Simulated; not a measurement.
# WNPb4, a composed functional: a self-consistent calculation at fixed positions

Program: an electronic-structure code (development build), plane waves with its own PAW datasets. The cell is a known structure type with other elements put in, at an estimated volume. It was generated, and needn't be a real material.

## Input

Lengths are in Å, energies in eV and positions fractional. Keys for the starting density, mixing and convergence are left out.

```yaml
crystal:
  lattice:
    - [0.0, 0.0, 4.15093587]
    - [4.40549908, -4.40549908, 2.07546794]
    - [4.40549908, 4.40549908, -2.07546794]
  atoms:
    - { symbol: W, position: [0.0, 0.0, 0.0] }
    - { symbol: "N", position: [0.545, 0.0, 0.0] }
    - { symbol: Pb, position: [0.3373, 0.8085, 0.3253] }
    - { symbol: Pb, position: [0.1458, 0.6747, 0.8085] }
    - { symbol: Pb, position: [0.8205, 0.1915, 0.6747] }
    - { symbol: Pb, position: [0.012, 0.3253, 0.1915] }
kpoints:
  mp_grid: { grid: [5, 3, 3], shift: [0.5, 0.0, 0.0] }
magnetization:
  spin_polarized: false
scf:
  occupations: { method: gaussian, width: 0.0103 }
  lower_state_search: "off"
hamiltonian:
  pseudopotentials: { kind: paw }
  xc: { exchange: b88, correlation: lda }
basis:
  ecutwfc: 420
```

## Result

- Free energy: -59079.6766 eV per cell, -9846.6128 eV per atom (its zero depends on the PAW datasets)
- Energy extrapolated to zero smearing: -59079.6764 eV per cell
- Valence electrons: 75
- k-points at the start of the run: 23
- Spin: not polarised

Electrons near each atom are the smooth valence density's integral over a sphere (radii in Å: W 1.40, N 1.02, Pb 1.40). The spheres may overlap, only waves up to 11 Å⁻¹ are summed, and the values aren't ionic charges.

| Atom | Electrons |
|---|---|
| W 1 | 13.66 |
| N 2 | 4.80 |
| Pb 3 | 12.23 |
| Pb 4 | 12.23 |
| Pb 5 | 12.23 |
| Pb 6 | 12.23 |

Long-wave Fourier components of the smooth valence density, as its integral over the cell times exp(-iG·r), in electrons:

| h k l | d, Å | Re | Im |
|---|---|---|---|
| 0 0 1 | 6.230 | 14.2 | 0.00 |
| 0 1 0 | 6.230 | 14.2 | 0.00 |
| 0 1 1 | 4.405 | 7.97 | 0.00 |
| 0 1 -1 | 4.405 | 7.96 | 0.00 |
| 1 0 0 | 3.755 | 19.3 | -6.36 |
| 1 0 -1 | 3.755 | 19.3 | -6.34 |
| 1 1 0 | 3.755 | 19.3 | -6.35 |
| 1 1 -1 | 3.755 | 19.3 | -6.36 |
| 0 0 2 | 3.115 | -9.29 | 0.00 |
| 0 2 0 | 3.115 | -9.32 | 0.00 |
| 1 0 1 | 2.858 | 2.11 | 1.91 |
| 1 1 1 | 2.858 | -17.8 | 12.7 |
| 1 2 0 | 2.858 | 2.09 | 1.91 |
| 1 -1 0 | 2.858 | -17.8 | 12.7 |

This state isn't known to be the ground state.
